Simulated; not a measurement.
# Co2CrGa, a composed functional: a self-consistent calculation at fixed positions

Program: an electronic-structure code (development build), plane waves with its own PAW datasets. The cell is a known structure type with other elements put in, at an estimated volume. It was generated, and needn't be a real material.

## Input

Lengths are in Å, energies in eV and positions fractional. Keys for the starting density, mixing and convergence are left out.

```yaml
crystal:
  lattice:
    - [0.0, 2.928039, 2.928039]
    - [2.928039, 0.0, 2.928039]
    - [2.928039, 2.928039, 0.0]
  atoms:
    - { symbol: Co, position: [0.25, 0.25, 0.25] }
    - { symbol: Co, position: [0.75, 0.75, 0.75] }
    - { symbol: Cr, position: [0.0, 0.0, 0.0] }
    - { symbol: Ga, position: [0.5, 0.5, 0.5] }
kpoints:
  mp_grid: { grid: [5, 5, 5], shift: [0.0, 0.0, 0.0] }
magnetization:
  spin_polarized: false
scf:
  occupations: { method: tetrahedron }
  lower_state_search: "off"
hamiltonian:
  pseudopotentials: { kind: paw }
  xc: { exchange: { b88: 0.28, pbe: 0.72 }, correlation: lda }
basis:
  ecutwfc: 420
```

## Result

- Free energy: -17539.0263 eV per cell, -4384.7566 eV per atom (its zero depends on the PAW datasets)
- Valence electrons: 61
- k-points at the start of the run: 10
- Spin: not polarised

Electrons near each atom are the smooth valence density's integral over a sphere (radii in Å: Co 1.39, Cr 1.40, Ga 1.40). The spheres may overlap, only waves up to 11 Å⁻¹ are summed, and the values aren't ionic charges.

| Atom | Electrons |
|---|---|
| Co 1 | 16.99 |
| Co 2 | 16.99 |
| Cr 3 | 13.67 |
| Ga 4 | 12.55 |

Long-wave Fourier components of the smooth valence density, as its integral over the cell times exp(-iG·r), in electrons:

| h k l | d, Å | Re | Im |
|---|---|---|---|
| 1 1 1 | 3.381 | 0.43 | 0.00 |
| 0 0 1 | 3.381 | 0.43 | 0.00 |
| 0 1 0 | 3.381 | 0.43 | 0.00 |
| 1 0 0 | 3.381 | 0.43 | 0.00 |
| 0 1 1 | 2.928 | -6.79 | 0.00 |
| 1 0 1 | 2.928 | -6.79 | 0.00 |
| 1 1 0 | 2.928 | -6.79 | 0.00 |
| 1 1 2 | 2.070 | 33.7 | 0.00 |
| 1 2 1 | 2.070 | 33.7 | 0.00 |
| 1 -1 0 | 2.070 | 33.7 | 0.00 |
| 2 1 1 | 2.070 | 33.7 | 0.00 |
| 0 1 -1 | 2.070 | 33.7 | 0.00 |
| 1 0 -1 | 2.070 | 33.7 | 0.00 |
| 0 1 2 | 1.766 | -0.59 | 0.00 |

This state isn't known to be the ground state.
